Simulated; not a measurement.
# S2O8H4, a composed functional: a self-consistent calculation at fixed positions

Program: an electronic-structure code (development build), plane waves with its own PAW datasets. The cell is a known structure type with other elements put in, at an estimated volume, with no exact symmetry. It was generated, and needn't be a real material.

## Input

Lengths are in Å, energies in eV and positions fractional. Keys for the starting density, mixing and convergence are left out.

```yaml
crystal:
  lattice:
    - [0.02711602, 4.52983225, 0.01612315]
    - [3.95146472, -2.24129694, 0.04168074]
    - [-1.02117174, 2.23195625, -7.87622893]
  atoms:
    - { symbol: S, position: [0.115284, 0.757243, 0.738327] }
    - { symbol: S, position: [0.928955, 0.251518, 0.252722] }
    - { symbol: O, position: [0.741224, 0.474264, 0.824351] }
    - { symbol: O, position: [0.054107, 0.959439, 0.671379] }
    - { symbol: O, position: [0.260082, 0.507094, 0.185725] }
    - { symbol: O, position: [0.925502, 0.005491, 0.318234] }
    - { symbol: O, position: [0.29547, 0.907215, 0.882696] }
    - { symbol: O, position: [0.252579, 0.577741, 0.595499] }
    - { symbol: O, position: [0.727839, 0.100266, 0.116336] }
    - { symbol: O, position: [0.734487, 0.404287, 0.399062] }
    - { symbol: H, position: [0.482193, 0.129178, 0.864963] }
    - { symbol: H, position: [0.262694, 0.408159, 0.642009] }
    - { symbol: H, position: [0.530863, 0.900668, 0.136681] }
    - { symbol: H, position: [0.769345, 0.618938, 0.362356] }
kpoints:
  mp_grid: { grid: [5, 5, 3], shift: [0.5, 0.0, 0.5] }
magnetization:
  spin_polarized: false
scf:
  occupations: { method: fermi_dirac }
  lower_state_search: "off"
hamiltonian:
  pseudopotentials: { kind: paw }
  xc: { exchange: r2scan, correlation: pbesol }
basis:
  ecutwfc: 500
```

## Result

- Free energy: -6433.7233 eV per cell, -459.5517 eV per atom (its zero depends on the PAW datasets)
- Energy extrapolated to zero smearing: -6433.7233 eV per cell
- Valence electrons: 64
- k-points at the start of the run: 38
- Spin: not polarised

Electrons near each atom are the smooth valence density's integral over a sphere (radii in Å: S 1.32, O 0.95, H 0.66). The spheres may overlap, only waves up to 11 Å⁻¹ are summed, and the values aren't ionic charges.

| Atom | Electrons |
|---|---|
| S 1 | 10.53 |
| S 2 | 10.95 |
| O 3 | 5.80 |
| O 4 | 6.17 |
| O 5 | 6.02 |
| O 6 | 6.19 |
| O 7 | 6.19 |
| O 8 | 6.21 |
| O 9 | 6.25 |
| O 10 | 6.08 |
| H 11 | 1.07 |
| H 12 | 1.03 |
| H 13 | 1.16 |
| H 14 | 0.92 |

Long-wave Fourier components of the smooth valence density, as its integral over the cell times exp(-iG·r), in electrons:

| h k l | d, Å | Re | Im |
|---|---|---|---|
| 0 0 1 | 7.871 | -1.48 | -0.46 |
| 0 0 2 | 3.935 | -15.1 | -0.13 |
| 0 1 0 | 3.925 | -0.43 | -0.23 |
| 1 0 0 | 3.896 | 10.2 | 0.24 |
| 1 -1 1 | 3.849 | 12.2 | -1.20 |
| 1 0 1 | 3.756 | 4.42 | -0.07 |
| 1 -1 0 | 3.734 | -7.04 | 0.31 |
| 0 1 -1 | 3.731 | 17.5 | -0.86 |
| 0 1 1 | 3.328 | -5.83 | -0.85 |
| 1 0 -1 | 3.276 | -15.9 | 1.10 |
| 1 -1 2 | 3.235 | 14.4 | -1.34 |
| 1 0 2 | 3.041 | -19.1 | -1.36 |
| 1 -1 -1 | 3.039 | -21.4 | 1.60 |
| 0 1 -2 | 3.001 | -2.97 | 0.11 |

This state isn't known to be the ground state.
